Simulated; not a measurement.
# PdO2Ag2, r2SCAN0: a self-consistent calculation at fixed positions

Program: an electronic-structure code (development build), plane waves with its own PAW datasets. The cell is strained, with displaced atoms. It was generated, and needn't be a real material.

## Input

Lengths are in Å, energies in eV and positions fractional. Keys for the starting density, mixing and convergence are left out.

```yaml
crystal:
  lattice:
    - [-0.003693, 2.919746, -0.013989]
    - [4.46912, -0.005593, -0.02253]
    - [2.25719, 1.480091, -4.87368]
  atoms:
    - { symbol: Pd, position: [0.020822, 0.01249, 0.976002], spin: 1.0 }
    - { symbol: O, position: [0.375359, 0.854811, 0.249435] }
    - { symbol: O, position: [0.588598, 0.126951, 0.743184] }
    - { symbol: Ag, position: [0.386621, 0.348058, 0.260389] }
    - { symbol: Ag, position: [0.640806, 0.645028, 0.709172] }
kpoints:
  mp_grid: { grid: [4, 3, 2], shift: [0, 0, 0] }
magnetization:
  spin_polarized: true
scf:
  occupations: { method: fermi_dirac, width: 0.019 }
hamiltonian:
  pseudopotentials: { kind: paw }
  xc: r2scan0
basis:
  ecutwfc: 500
```

## Result

The hybrid ran on the mesh above. Its free energy and density were then corrected to a 6×5×4 mesh, by adding the change that an r2SCAN run showed between the two meshes.

- Free energy: -23322.8485 eV per cell, -4664.5697 eV per atom (its zero depends on the PAW datasets)
- Valence electrons: 68
- k-points at the start of the run: 14
- Spin: collinear, with every site's spin moment under 0.01 μB

Electrons near each atom are the smooth valence density's integral over a sphere (radii in Å: Pd 1.40, O 0.95, Ag 1.40). The spheres may overlap, only waves up to 11 Å⁻¹ are summed, and the values aren't ionic charges.

| Atom | Electrons |
|---|---|
| Pd 1 | 18.47 |
| O 2 | 5.75 |
| O 3 | 5.91 |
| Ag 4 | 18.08 |
| Ag 5 | 18.09 |

Long-wave Fourier components of the smooth valence density, as its integral over the cell times exp(-iG·r), in electrons:

| h k l | d, Å | Re | Im |
|---|---|---|---|
| 0 0 1 | 4.855 | 9.49 | 1.73 |
| 0 1 1 | 4.075 | 0.62 | -0.86 |
| 0 1 0 | 4.044 | 2.66 | -1.08 |
| 1 0 1 | 2.803 | -8.44 | -0.63 |
| 1 0 0 | 2.789 | -12.4 | -0.72 |
| 0 1 2 | 2.634 | 22.8 | 5.64 |
| 0 1 -1 | 2.609 | 23.8 | -4.02 |
| 1 -1 0 | 2.447 | 23.2 | -3.20 |
| 1 1 1 | 2.441 | 23.4 | -1.37 |
| 0 0 2 | 2.428 | -18.1 | -1.32 |
| 0 2 1 | 2.235 | 34.4 | 3.59 |
| 1 1 2 | 2.193 | 6.06 | 0.52 |
| 1 -1 1 | 2.187 | 4.35 | 1.01 |
| 1 -1 -1 | 2.183 | 6.74 | -1.60 |

This state isn't known to be the ground state.
